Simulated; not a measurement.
# F6MgFe, r2SCAN +U: a self-consistent calculation at fixed positions

Program: an electronic-structure code (development build), plane waves with its own PAW datasets. The cell is a known structure type with other elements put in, at an estimated volume. It was generated, and needn't be a real material.

## Input

Lengths are in Å, energies in eV and positions fractional. Keys for the starting density, mixing and convergence are left out.

```yaml
crystal:
  lattice:
    - [2.458653, 4.258505, 0.0]
    - [-2.458653, 4.258505, 0.0]
    - [0.0, -2.839003, 4.436762]
  atoms:
    - { symbol: F, position: [0.244, 0.624, 0.775] }
    - { symbol: F, position: [0.907, 0.244, 0.775] }
    - { symbol: F, position: [0.624, 0.907, 0.775] }
    - { symbol: F, position: [0.756, 0.376, 0.225] }
    - { symbol: F, position: [0.093, 0.756, 0.225] }
    - { symbol: F, position: [0.376, 0.093, 0.225] }
    - { symbol: Mg, position: [0.5, 0.5, 0.5] }
    - { symbol: Fe, position: [0.0, 0.0, 0.0], spin: 4.0 }
kpoints:
  mp_grid: { grid: [5, 5, 4], shift: [0.5, 0.5, 0.5] }
magnetization:
  spin_polarized: true
  magnetic_field: -7.79
scf:
  occupations: { method: fermi_dirac }
hamiltonian:
  pseudopotentials: { kind: paw }
  xc: r2scan
  hubbard:
    projectors: atomic
    sites: [{ species: Fe, l: d, u: 7.24, j: 0.54 }]
basis:
  ecutwfc: 500
```

## Result

- Free energy: -11271.7831 eV per cell, -1408.9729 eV per atom (its zero depends on the PAW datasets)
- Energy extrapolated to zero smearing: -11271.7173 eV per cell
- Valence electrons: 68
- k-points at the start of the run: 50
- Spin: collinear
- Total spin moment of the cell: about -4.0 μB

Electrons near each atom are the smooth valence density's integral over a sphere (radii in Å: F 0.96, Mg 1.40, Fe 1.40). The spheres may overlap, only waves up to 11 Å⁻¹ are summed, and the values aren't ionic charges. The spin moments are the program's own, from other spheres that don't overlap.

| Atom | Electrons | Spin moment, μB |
|---|---|---|
| F 1 | 6.76 | 0.01 |
| F 2 | 6.76 | 0.01 |
| F 3 | 6.76 | 0.01 |
| F 4 | 6.76 | 0.01 |
| F 5 | 6.76 | 0.01 |
| F 6 | 6.76 | 0.01 |
| Mg 7 | 9.46 | 0.00 |
| Fe 8 | 17.15 | -3.68 |

Eigenvalues of the Hubbard occupation matrices (spin up; spin down):

- Fe 8 3d: 0.12 0.12 0.12 0.38 0.38; 0.92 0.92 0.99 0.99 0.99

Long-wave Fourier components of the smooth valence density, as its integral over the cell times exp(-iG·r), in electrons:

| h k l | d, Å | Re | Im |
|---|---|---|---|
| 0 0 1 | 4.437 | 10.8 | 0.00 |
| 0 1 0 | 4.056 | 6.67 | 0.00 |
| 1 1 -1 | 4.056 | 6.67 | 0.00 |
| 1 0 0 | 4.056 | 6.67 | 0.00 |
| 0 1 -1 | 3.587 | 22.7 | 0.00 |
| 1 1 0 | 3.587 | 22.7 | 0.00 |
| 1 0 -1 | 3.587 | 22.7 | 0.00 |
| 0 1 1 | 2.622 | 14.5 | 0.00 |
| 1 1 -2 | 2.622 | 14.5 | 0.00 |
| 1 0 1 | 2.622 | 14.5 | 0.00 |
| 1 2 -1 | 2.459 | 2.18 | 0.00 |
| 1 -1 0 | 2.459 | 2.18 | 0.00 |
| 2 1 -1 | 2.459 | 2.18 | 0.00 |
| 0 1 -2 | 2.257 | 2.27 | 0.00 |

This state isn't known to be the ground state.
